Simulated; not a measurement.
# O8Eu4Ni2, a composed functional: a self-consistent calculation at fixed positions

Program: an electronic-structure code (development build), plane waves with its own PAW datasets. The cell is a known structure type with other elements put in, at an estimated volume. It was generated, and needn't be a real material.

## Input

Lengths are in Å, energies in eV and positions fractional. Keys for the starting density, mixing and convergence are left out.

```yaml
crystal:
  lattice:
    - [5.89145536, 0.0, 0.0]
    - [0.0, 9.89073002, 0.0]
    - [0.0, 0.0, 3.4534238]
  atoms:
    - { symbol: O, position: [0.355, 0.3089, 0.0] }
    - { symbol: O, position: [0.645, 0.6911, 0.0] }
    - { symbol: O, position: [0.855, 0.1911, 0.0] }
    - { symbol: O, position: [0.145, 0.8089, 0.0] }
    - { symbol: Eu, position: [0.0643, 0.32083, 0.5] }
    - { symbol: Eu, position: [0.9357, 0.67917, 0.5] }
    - { symbol: Eu, position: [0.5643, 0.17917, 0.5] }
    - { symbol: Eu, position: [0.4357, 0.82083, 0.5] }
    - { symbol: Ni, position: [0.0, 0.0, 0.0] }
    - { symbol: Ni, position: [0.5, 0.5, 0.0] }
    - { symbol: O, position: [0.2291, 0.0469, 0.5] }
    - { symbol: O, position: [0.7709, 0.9531, 0.5] }
    - { symbol: O, position: [0.7291, 0.4531, 0.5] }
    - { symbol: O, position: [0.2709, 0.5469, 0.5] }
kpoints:
  mp_grid: { grid: [3, 2, 5], shift: [0.5, 0.5, 0.5] }
magnetization:
  spin_polarized: false
scf:
  occupations: { method: fermi_dirac, width: 0.0528 }
  lower_state_search: "off"
hamiltonian:
  pseudopotentials: { kind: paw }
  xc:
    exchange: { pbe: { weight: 1.0, kappa: 0.823, mu: 0.1883 } }
    correlation: pbe
basis:
  ecutwfc: 420
```

## Result

- Free energy: -51080.1876 eV per cell, -3648.5848 eV per atom (its zero depends on the PAW datasets)
- Energy extrapolated to zero smearing: -51079.5508 eV per cell
- Valence electrons: 152
- k-points at the start of the run: 6
- Spin: not polarised

Electrons near each atom are the smooth valence density's integral over a sphere (radii in Å: O 0.95, Eu 1.40, Ni 1.38). The spheres may overlap, only waves up to 11 Å⁻¹ are summed, and the values aren't ionic charges.

| Atom | Electrons |
|---|---|
| O 1 | 5.62 |
| O 2 | 5.62 |
| O 3 | 5.62 |
| O 4 | 5.62 |
| Eu 5 | 14.76 |
| Eu 6 | 14.76 |
| Eu 7 | 14.76 |
| Eu 8 | 14.76 |
| Ni 9 | 17.28 |
| Ni 10 | 17.28 |
| O 11 | 5.52 |
| O 12 | 5.52 |
| O 13 | 5.52 |
| O 14 | 5.52 |

Long-wave Fourier components of the smooth valence density, as its integral over the cell times exp(-iG·r), in electrons:

| h k l | d, Å | Re | Im |
|---|---|---|---|
| 1 1 0 | 5.062 | 18.6 | 0.00 |
| 1 -1 0 | 5.062 | 18.6 | 0.00 |
| 0 2 0 | 4.945 | 0.53 | 0.00 |
| 1 2 0 | 3.788 | 13.6 | 0.00 |
| 1 -2 0 | 3.788 | -13.6 | 0.00 |
| 0 0 1 | 3.453 | -14.6 | 0.00 |
| 2 0 0 | 2.946 | 31.0 | 0.00 |
| 1 3 0 | 2.877 | 51.4 | 0.00 |
| 1 -3 0 | 2.877 | 51.4 | 0.00 |
| 1 1 1 | 2.853 | 42.7 | 0.00 |
| 1 1 -1 | 2.853 | 42.7 | 0.00 |
| 1 -1 1 | 2.853 | 42.7 | 0.00 |
| 1 -1 -1 | 2.853 | 42.7 | 0.00 |
| 0 2 1 | 2.831 | 22.0 | 0.00 |

This state isn't known to be the ground state.
